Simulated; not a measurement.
# Rh18Ta6, r2SCAN: a self-consistent calculation at fixed positions

Program: an electronic-structure code (development build), plane waves with its own PAW datasets. The cell is a slab in vacuum. It was generated, and needn't be a real material.

## Input

Lengths are in Å, energies in eV and positions fractional. Keys for the starting density, mixing and convergence are left out.

```yaml
crystal:
  lattice:
    - [3.861032, 0.0, 0.0]
    - [0.045702, 3.776165, 0.0]
    - [0.0, 0.0, 38.05126057]
  atoms:
    - { symbol: Rh, position: [0.98709, 0.486288, 0.27398619] }
    - { symbol: Rh, position: [0.947159, 0.474419, 0.37433509] }
    - { symbol: Rh, position: [0.947386, 0.489339, 0.47523084] }
    - { symbol: Rh, position: [0.891571, 0.485222, 0.57753994] }
    - { symbol: Rh, position: [0.8836, 0.465245, 0.67659586] }
    - { symbol: Rh, position: [0.875127, 0.479778, 0.77589012] }
    - { symbol: Rh, position: [0.47638, 0.999158, 0.27520823] }
    - { symbol: Rh, position: [0.463249, 0.003975, 0.37491462] }
    - { symbol: Rh, position: [0.42379, 0.98138, 0.47561746] }
    - { symbol: Rh, position: [0.421892, 0.975631, 0.57399819] }
    - { symbol: Rh, position: [0.383991, 0.978285, 0.67564645] }
    - { symbol: Rh, position: [0.360165, 0.970926, 0.77661713] }
    - { symbol: Rh, position: [0.502437, 0.51561, 0.22408118] }
    - { symbol: Rh, position: [0.477013, 0.472951, 0.32554131] }
    - { symbol: Rh, position: [0.440195, 0.487204, 0.42593007] }
    - { symbol: Rh, position: [0.421111, 0.480512, 0.52486482] }
    - { symbol: Rh, position: [0.40368, 0.471414, 0.62479521] }
    - { symbol: Rh, position: [0.377943, 0.478236, 0.72592293] }
    - { symbol: Ta, position: [0.998727, 0.985421, 0.22338288] }
    - { symbol: Ta, position: [0.971541, 0.987048, 0.3244819] }
    - { symbol: Ta, position: [0.950351, 0.982516, 0.42535771] }
    - { symbol: Ta, position: [0.922052, 0.976925, 0.52568111] }
    - { symbol: Ta, position: [0.903798, 0.996464, 0.62524321] }
    - { symbol: Ta, position: [0.888883, 0.968979, 0.72675277] }
kpoints:
  mp_grid: { grid: [5, 5, 1], shift: [0.5, 0.5, 0.0] }
magnetization:
  spin_polarized: false
scf:
  occupations: { method: gaussian, width: 0.2118 }
  lower_state_search: "off"
hamiltonian:
  pseudopotentials: { kind: paw }
  xc: r2scan
efield:
  axis: 3
  dipole_correction: true
basis:
  ecutwfc: 500
```

## Result

- Free energy: -175150.0089 eV per cell, -7297.9170 eV per atom (its zero depends on the PAW datasets)
- Energy extrapolated to zero smearing: -175149.8619 eV per cell
- Valence electrons: 384
- k-points at the start of the run: 13
- Spin: not polarised

Electrons near each atom are the smooth valence density's integral over a sphere (radii in Å: Rh 1.40, Ta 1.40). The spheres may overlap, only waves up to 11 Å⁻¹ are summed, and the values aren't ionic charges.

| Atom | Electrons |
|---|---|
| Rh 1 | 16.63 |
| Rh 2 | 16.67 |
| Rh 3 | 16.69 |
| Rh 4 | 16.70 |
| Rh 5 | 16.64 |
| Rh 6 | 16.33 |
| Rh 7 | 16.63 |
| Rh 8 | 16.66 |
| Rh 9 | 16.68 |
| Rh 10 | 16.68 |
| Rh 11 | 16.62 |
| Rh 12 | 16.30 |
| Rh 13 | 16.42 |
| Rh 14 | 16.68 |
| Rh 15 | 16.65 |
| Rh 16 | 16.67 |
| Rh 17 | 16.67 |
| Rh 18 | 16.63 |
| Ta 19 | 11.07 |
| Ta 20 | 11.40 |
| Ta 21 | 11.38 |
| Ta 22 | 11.39 |
| Ta 23 | 11.41 |
| Ta 24 | 11.39 |

Long-wave Fourier components of the smooth valence density, as its integral over the cell times exp(-iG·r), in electrons:

| h k l | d, Å | Re | Im |
|---|---|---|---|
| 0 0 1 | 38.051 | -193 | 2.40 |
| 0 0 2 | 19.026 | -60.4 | 1.33 |
| 0 0 3 | 12.684 | 38.1 | -1.62 |
| 0 0 4 | 9.513 | 49.3 | -3.11 |
| 0 0 5 | 7.610 | 1.52 | 0.92 |
| 0 0 6 | 6.342 | -32.2 | 3.93 |
| 0 0 7 | 5.436 | -19.4 | 0.77 |
| 0 0 8 | 4.756 | 14.9 | -1.46 |
| 0 0 9 | 4.228 | 23.3 | -15.4 |
| 1 0 0 | 3.861 | -23.0 | -10.4 |
| 1 0 1 | 3.841 | 16.7 | 10.4 |
| 1 0 -1 | 3.841 | 8.72 | 0.96 |
| 0 0 10 | 3.805 | 2.70 | 26.1 |
| 1 0 2 | 3.784 | 1.17 | 1.73 |

This state isn't known to be the ground state.
